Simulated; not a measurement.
# CeCa7O8, PBE +U: a self-consistent calculation at fixed positions

Program: an electronic-structure code (development build), plane waves with its own PAW datasets. The cell is a crystal's, with a point defect. It was generated, and needn't be a real material.

## Input

Lengths are in Å, energies in eV and positions fractional. Keys for the starting density, mixing and convergence are left out.

```yaml
crystal:
  lattice:
    - [0.0, 4.86544874, 4.86544874]
    - [4.86544874, 0.0, 4.86544874]
    - [4.86544874, 4.86544874, 0.0]
  atoms:
    - { symbol: Ce, position: [0.0, 0.0, 0.0], spin: 1.0 }
    - { symbol: Ca, position: [0.0, 0.0, 0.5] }
    - { symbol: Ca, position: [0.0, 0.5, 0.0] }
    - { symbol: Ca, position: [0.0, 0.5, 0.5] }
    - { symbol: Ca, position: [0.5, 0.0, 0.0] }
    - { symbol: Ca, position: [0.5, 0.0, 0.5] }
    - { symbol: Ca, position: [0.5, 0.5, 0.0] }
    - { symbol: Ca, position: [0.5, 0.5, 0.5] }
    - { symbol: O, position: [0.25, 0.25, 0.25] }
    - { symbol: O, position: [0.25, 0.25, 0.75] }
    - { symbol: O, position: [0.25, 0.75, 0.25] }
    - { symbol: O, position: [0.25, 0.75, 0.75] }
    - { symbol: O, position: [0.75, 0.25, 0.25] }
    - { symbol: O, position: [0.75, 0.25, 0.75] }
    - { symbol: O, position: [0.75, 0.75, 0.25] }
    - { symbol: O, position: [0.75, 0.75, 0.75] }
kpoints:
  mp_grid: { grid: [3, 3, 3], shift: [0.0, 0.0, 0.0] }
magnetization:
  spin_polarized: true
scf:
  occupations: { method: gaussian, width: 0.0946 }
hamiltonian:
  pseudopotentials: { kind: paw }
  xc: pbe
  hubbard:
    projectors: all-electron-ortho-atomic
    sites: [{ species: Ce, l: f, u_eff: 5.89 }]
basis:
  ecutwfc: 420
total_charge: 1
```

## Result

- Free energy: -23870.4195 eV per cell, -1491.9012 eV per atom (its zero depends on the PAW datasets)
- Energy extrapolated to zero smearing: -23870.4195 eV per cell
- Valence electrons: 129
- k-points at the start of the run: 4
- Spin: collinear
- Total spin moment of the cell: about 1.0 μB

Electrons near each atom are the smooth valence density's integral over a sphere (radii in Å: Ce 1.40, Ca 1.40, O 0.95). The spheres may overlap, only waves up to 11 Å⁻¹ are summed, and the values aren't ionic charges. The spin moments are the program's own, from other spheres that don't overlap.

| Atom | Electrons | Spin moment, μB |
|---|---|---|
| Ce 1 | 9.40 | 0.93 |
| Ca 2 | 8.59 | 0.00 |
| Ca 3 | 8.59 | 0.00 |
| Ca 4 | 8.59 | 0.00 |
| Ca 5 | 8.59 | 0.00 |
| Ca 6 | 8.59 | 0.00 |
| Ca 7 | 8.59 | 0.00 |
| Ca 8 | 8.57 | 0.00 |
| O 9 | 5.63 | 0.00 |
| O 10 | 5.65 | -0.01 |
| O 11 | 5.65 | -0.01 |
| O 12 | 5.65 | -0.01 |
| O 13 | 5.65 | -0.01 |
| O 14 | 5.65 | -0.01 |
| O 15 | 5.65 | -0.01 |
| O 16 | 5.63 | 0.00 |

Eigenvalues of the Hubbard occupation matrices (spin up; spin down):

- Ce 1 4f: 0.01 0.01 0.01 0.02 0.02 0.02 0.99; 0.00 0.01 0.01 0.01 0.02 0.02 0.02

Long-wave Fourier components of the smooth valence density, as its integral over the cell times exp(-iG·r), in electrons:

| h k l | d, Å | Re | Im |
|---|---|---|---|
| 0 0 1 | 5.618 | 0.66 | 0.00 |
| 0 1 0 | 5.618 | 0.66 | 0.00 |
| 1 0 0 | 5.618 | 0.66 | 0.00 |
| 1 1 1 | 5.618 | 0.66 | 0.00 |
| 0 1 1 | 4.865 | 0.26 | 0.00 |
| 1 0 1 | 4.865 | 0.26 | 0.00 |
| 1 1 0 | 4.865 | 0.26 | 0.00 |
| 0 1 -1 | 3.440 | -0.57 | 0.00 |
| 1 0 -1 | 3.440 | -0.57 | 0.00 |
| 1 1 2 | 3.440 | -0.57 | 0.00 |
| 1 2 1 | 3.440 | -0.57 | 0.00 |
| 1 -1 0 | 3.440 | -0.57 | 0.00 |
| 2 1 1 | 3.440 | -0.57 | 0.00 |
| 0 1 2 | 2.934 | -1.09 | 0.00 |

This state isn't known to be the ground state. An open f shell has many self-consistent states, and a run often ends in a higher one.
